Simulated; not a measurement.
# SmPd2, PBE: a self-consistent calculation at fixed positions

Program: an electronic-structure code (development build), plane waves with its own PAW datasets. The cell matches entry 1542016 of the Crystallography Open Database, at 0.978 times its volume per atom.

## Input

Lengths are in Å, energies in eV and positions fractional. Keys for the starting density, mixing and convergence are left out.

```yaml
crystal:
  lattice:
    - [-2.0345238, 2.0345238, 4.89575898]
    - [2.0345238, -2.0345238, 4.89575898]
    - [2.0345238, 2.0345238, -4.89575898]
  atoms:
    - { symbol: Sm, position: [0.0, 0.0, 0.0], spin: 5.0 }
    - { symbol: Pd, position: [0.75, 0.25, 0.5], spin: 1.0 }
    - { symbol: Pd, position: [0.25, 0.75, 0.5], spin: 1.0 }
kpoints:
  mp_grid: { grid: [5, 5, 6], shift: [0.5, 0.5, 0.0] }
magnetization:
  spin_polarized: true
scf:
  occupations: { method: fermi_dirac }
hamiltonian:
  pseudopotentials: { kind: paw }
  xc: pbe
basis:
  ecutwfc: 420
```

## Result

- Free energy: -22191.3286 eV per cell, -7397.1095 eV per atom (its zero depends on the PAW datasets)
- Energy extrapolated to zero smearing: -22191.1887 eV per cell
- Valence electrons: 52
- k-points at the start of the run: 76 (the crystal's symmetry wasn't imposed)
- Spin: collinear
- Total spin moment of the cell: about 5.7 μB

Electrons near each atom are the smooth valence density's integral over a sphere (radii in Å: Sm 1.40, Pd 1.40). The spheres may overlap, only waves up to 11 Å⁻¹ are summed, and the values aren't ionic charges. The spin moments are the program's own, from other spheres that don't overlap.

| Atom | Electrons | Spin moment, μB |
|---|---|---|
| Sm 1 | 13.65 | 5.63 |
| Pd 2 | 17.14 | -0.06 |
| Pd 3 | 17.14 | -0.06 |

Long-wave Fourier components of the smooth valence density, as its integral over the cell times exp(-iG·r), in electrons:

| h k l | d, Å | Re | Im |
|---|---|---|---|
| 1 1 -1 | 4.896 | -18.3 | 0.00 |
| 0 1 0 | 3.757 | 10.5 | 0.00 |
| 0 1 -1 | 3.757 | 10.5 | 0.00 |
| 1 0 0 | 3.757 | 10.5 | 0.00 |
| 1 0 -1 | 3.757 | 10.5 | 0.00 |
| 0 0 1 | 2.877 | -14.0 | 0.00 |
| 1 -1 0 | 2.877 | -14.0 | 0.00 |
| 1 2 -2 | 2.546 | 7.36 | 0.00 |
| 1 2 -1 | 2.546 | 7.36 | 0.00 |
| 2 1 -2 | 2.546 | 7.36 | 0.00 |
| 2 1 -1 | 2.546 | 7.36 | 0.00 |
| 0 2 -1 | 2.481 | 26.7 | 0.00 |
| 1 1 0 | 2.481 | 26.7 | 0.00 |
| 1 1 -2 | 2.481 | 26.7 | 0.00 |

This state isn't known to be the ground state. An open f shell has many self-consistent states, and a run often ends in a higher one.
